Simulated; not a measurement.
# Pb2V6, r2SCANh: a self-consistent calculation at fixed positions

Program: an electronic-structure code (development build), plane waves with its own PAW datasets. The cell is a known structure type with other elements put in, at an estimated volume. It was generated, and needn't be a real material.

## Input

Lengths are in Å, energies in eV and positions fractional. Keys for the starting density, mixing and convergence are left out.

```yaml
crystal:
  lattice:
    - [5.091256, 0.0, 0.0]
    - [0.0, 5.091256, 0.0]
    - [0.0, 0.0, 5.091256]
  atoms:
    - { symbol: Pb, position: [0.0, 0.0, 0.0] }
    - { symbol: Pb, position: [0.5, 0.5, 0.5] }
    - { symbol: V, position: [0.25, 0.0, 0.5] }
    - { symbol: V, position: [0.5, 0.75, 0.0] }
    - { symbol: V, position: [0.75, 0.0, 0.5] }
    - { symbol: V, position: [0.5, 0.25, 0.0] }
    - { symbol: V, position: [0.0, 0.5, 0.75] }
    - { symbol: V, position: [0.0, 0.5, 0.25] }
kpoints:
  mp_grid: { grid: [2, 2, 2], shift: [0, 0, 0] }
magnetization:
  spin_polarized: false
scf:
  occupations: { method: fermi_dirac }
hamiltonian:
  pseudopotentials: { kind: paw }
  xc: r2scanh
basis:
  ecutwfc: 500
```

## Result

The hybrid ran on the mesh above. Its free energy and density were then corrected to a 4×4×4 mesh, by adding the change that an r2SCAN run showed between the two meshes.

- Free energy: -41334.8825 eV per cell, -5166.8603 eV per atom (its zero depends on the PAW datasets)
- Valence electrons: 106
- k-points at the start of the run: 4
- Spin: not polarised

Electrons near each atom are the smooth valence density's integral over a sphere (radii in Å: Pb 1.40, V 1.40). The spheres may overlap, only waves up to 11 Å⁻¹ are summed, and the values aren't ionic charges.

| Atom | Electrons |
|---|---|
| Pb 1 | 12.45 |
| Pb 2 | 12.45 |
| V 3 | 12.14 |
| V 4 | 12.14 |
| V 5 | 12.14 |
| V 6 | 12.14 |
| V 7 | 12.14 |
| V 8 | 12.14 |

Long-wave Fourier components of the smooth valence density, as its integral over the cell times exp(-iG·r), in electrons:

| h k l | d, Å | Re | Im |
|---|---|---|---|
| 0 1 1 | 3.600 | -1.05 | 0.00 |
| 0 1 -1 | 3.600 | -1.05 | 0.00 |
| 1 0 1 | 3.600 | -1.05 | 0.00 |
| 1 0 -1 | 3.600 | -1.05 | 0.00 |
| 1 1 0 | 3.600 | -1.05 | 0.00 |
| 1 -1 0 | 3.600 | -1.05 | 0.00 |
| 0 0 2 | 2.546 | 27.1 | 0.00 |
| 0 2 0 | 2.546 | 27.1 | 0.00 |
| 2 0 0 | 2.546 | 27.1 | 0.00 |
| 0 1 2 | 2.277 | 25.8 | 0.00 |
| 0 1 -2 | 2.277 | 25.8 | 0.00 |
| 0 2 1 | 2.277 | -25.8 | 0.00 |
| 0 2 -1 | 2.277 | -25.8 | 0.00 |
| 1 0 2 | 2.277 | -25.8 | 0.00 |

This state isn't known to be the ground state.
